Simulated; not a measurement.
# Sr2GaTaO6, a composed functional: a self-consistent calculation at fixed positions

Program: an electronic-structure code (development build), plane waves with its own PAW datasets. The cell matches entry 2100516 of the Crystallography Open Database, at 1.011 times its volume per atom.

## Input

Lengths are in Å, energies in eV and positions fractional. Keys for the starting density, mixing and convergence are left out.

```yaml
crystal:
  lattice:
    - [0.0, 5.595592, 0.0]
    - [5.595592, 0.0, 0.0]
    - [2.797796, 2.797796, -3.961746]
  atoms:
    - { symbol: Sr, position: [0.75, 0.25, 0.5] }
    - { symbol: Sr, position: [0.25, 0.75, 0.5] }
    - { symbol: Ga, position: [0.0, 0.0, 0.0] }
    - { symbol: Ta, position: [0.5, 0.5, 0.0] }
    - { symbol: O, position: [0.2499, 0.2499, 0.5002] }
    - { symbol: O, position: [0.7501, 0.7501, 0.4998] }
    - { symbol: O, position: [0.2327, 0.2671, 0.0] }
    - { symbol: O, position: [0.2671, 0.7673, 0.0] }
    - { symbol: O, position: [0.7673, 0.7329, 0.0] }
    - { symbol: O, position: [0.7329, 0.2327, 0.0] }
kpoints:
  mp_grid: { grid: [2, 2, 3], shift: [0, 0, 0] }
magnetization:
  spin_polarized: false
scf:
  occupations: { method: fermi_dirac }
hamiltonian:
  pseudopotentials: { kind: paw }
  xc: { exchange: pbe, correlation: pbe, exx: { coeff: 0.251 } }
basis:
  ecutwfc: 420
```

## Result

The hybrid ran on the mesh above. Its free energy and density were then corrected to a 4×4×5 mesh, by adding the change that a PBE run showed between the two meshes.

- Free energy: -24224.2417 eV per cell, -2422.4242 eV per atom (its zero depends on the PAW datasets)
- Valence electrons: 82
- k-points at the start of the run: 8
- Spin: not polarised

Electrons near each atom are the smooth valence density's integral over a sphere (radii in Å: Sr 1.40, Ga 1.40, Ta 1.40, O 0.95). The spheres may overlap, only waves up to 11 Å⁻¹ are summed, and the values aren't ionic charges.

| Atom | Electrons |
|---|---|
| Sr 1 | 8.02 |
| Sr 2 | 8.02 |
| Ga 3 | 12.85 |
| Ta 4 | 11.90 |
| O 5 | 5.80 |
| O 6 | 5.80 |
| O 7 | 5.80 |
| O 8 | 5.80 |
| O 9 | 5.80 |
| O 10 | 5.80 |

Long-wave Fourier components of the smooth valence density, as the integral over the cell of the density times exp(-iG·r), in electrons:

| h k l | d, Å | Re | Im |
|---|---|---|---|
| 0 1 0 | 4.571 | 1.58 | 0.00 |
| 0 1 1 | 4.571 | 1.58 | 0.00 |
| 1 0 0 | 4.571 | 1.58 | 0.00 |
| 1 0 1 | 4.571 | 1.58 | 0.00 |
| 0 0 1 | 3.962 | 16.6 | 0.00 |
| 1 1 1 | 3.957 | 16.4 | 0.00 |
| 1 -1 0 | 3.957 | 16.4 | 0.00 |
| 1 1 0 | 2.800 | 14.1 | 0.00 |
| 1 1 2 | 2.800 | 14.1 | 0.00 |
| 1 -1 1 | 2.800 | 14.1 | 0.00 |
| 1 -1 -1 | 2.800 | 14.1 | 0.00 |
| 0 2 1 | 2.798 | 14.7 | 0.00 |
| 2 0 1 | 2.798 | 14.7 | 0.00 |
| 0 1 2 | 2.389 | 3.20 | 0.00 |

This state isn't known to be the ground state.
